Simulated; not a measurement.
# CdSnNa2S4, PBE: a self-consistent calculation at fixed positions

Program: an electronic-structure code (development build), plane waves with its own PAW datasets. The cell is strained, with displaced atoms. It was generated, and needn't be a real material.

## Input

Lengths are in Å, energies in eV and positions fractional. Keys for the starting density, mixing and convergence are left out.

```yaml
crystal:
  lattice:
    - [4.633355, 4.628933, -0.063632]
    - [4.618123, -4.613927, -0.057822]
    - [4.693997, 0.010399, -4.691191]
  atoms:
    - { symbol: Cd, position: [0.997219, 0.035406, 0.462621] }
    - { symbol: Sn, position: [0.21789, 0.760677, 0.979729] }
    - { symbol: Na, position: [0.775968, 0.24844, 0.998954] }
    - { symbol: Na, position: [0.52455, 0.462417, 0.563134] }
    - { symbol: S, position: [0.614237, 0.874943, 0.940495] }
    - { symbol: S, position: [0.149628, 0.38495, 0.06932] }
    - { symbol: S, position: [0.300827, 0.062926, 0.562825] }
    - { symbol: S, position: [0.951028, 0.659213, 0.40893] }
kpoints:
  mp_grid: { grid: [4, 4, 4], shift: [0.0, 0.5, 0.0] }
magnetization:
  spin_polarized: false
scf:
  occupations: { method: fermi_dirac }
  lower_state_search: "off"
hamiltonian:
  pseudopotentials: { kind: paw }
  xc: pbe
basis:
  ecutwfc: 420
```

## Result

- Free energy: -20863.0727 eV per cell, -2607.8841 eV per atom (its zero depends on the PAW datasets)
- Energy extrapolated to zero smearing: -20863.0727 eV per cell
- Valence electrons: 76
- k-points at the start of the run: 32
- Spin: not polarised

Electrons near each atom are the smooth valence density's integral over a sphere (radii in Å: Cd 1.40, Sn 1.40, Na 1.40, S 1.32). The spheres may overlap, only waves up to 11 Å⁻¹ are summed, and the values aren't ionic charges.

| Atom | Electrons |
|---|---|
| Cd 1 | 19.15 |
| Sn 2 | 12.87 |
| Na 3 | 8.18 |
| Na 4 | 8.30 |
| S 5 | 5.32 |
| S 6 | 5.85 |
| S 7 | 5.54 |
| S 8 | 5.56 |

Long-wave Fourier components of the smooth valence density, as the integral over the cell of the density times exp(-iG·r), in electrons:

| h k l | d, Å | Re | Im |
|---|---|---|---|
| 1 0 1 | 5.399 | -8.70 | -14.6 |
| 0 1 1 | 5.383 | -11.7 | 6.44 |
| 1 0 0 | 5.295 | 15.2 | -5.50 |
| 0 1 0 | 5.288 | 11.6 | 0.17 |
| 0 0 1 | 4.629 | -4.68 | -0.42 |
| 1 1 1 | 4.624 | -5.23 | 5.70 |
| 1 -1 0 | 4.621 | 4.62 | -0.28 |
| 1 1 2 | 3.318 | 24.3 | 0.46 |
| 2 0 1 | 3.274 | -33.0 | -12.1 |
| 1 -1 1 | 3.272 | -31.9 | 7.55 |
| 1 -1 -1 | 3.269 | -35.5 | 10.5 |
| 0 2 1 | 3.264 | -37.2 | 13.6 |
| 1 1 0 | 3.227 | 25.5 | -2.07 |
| 1 0 2 | 2.814 | 7.06 | 9.74 |

This state isn't known to be the ground state.
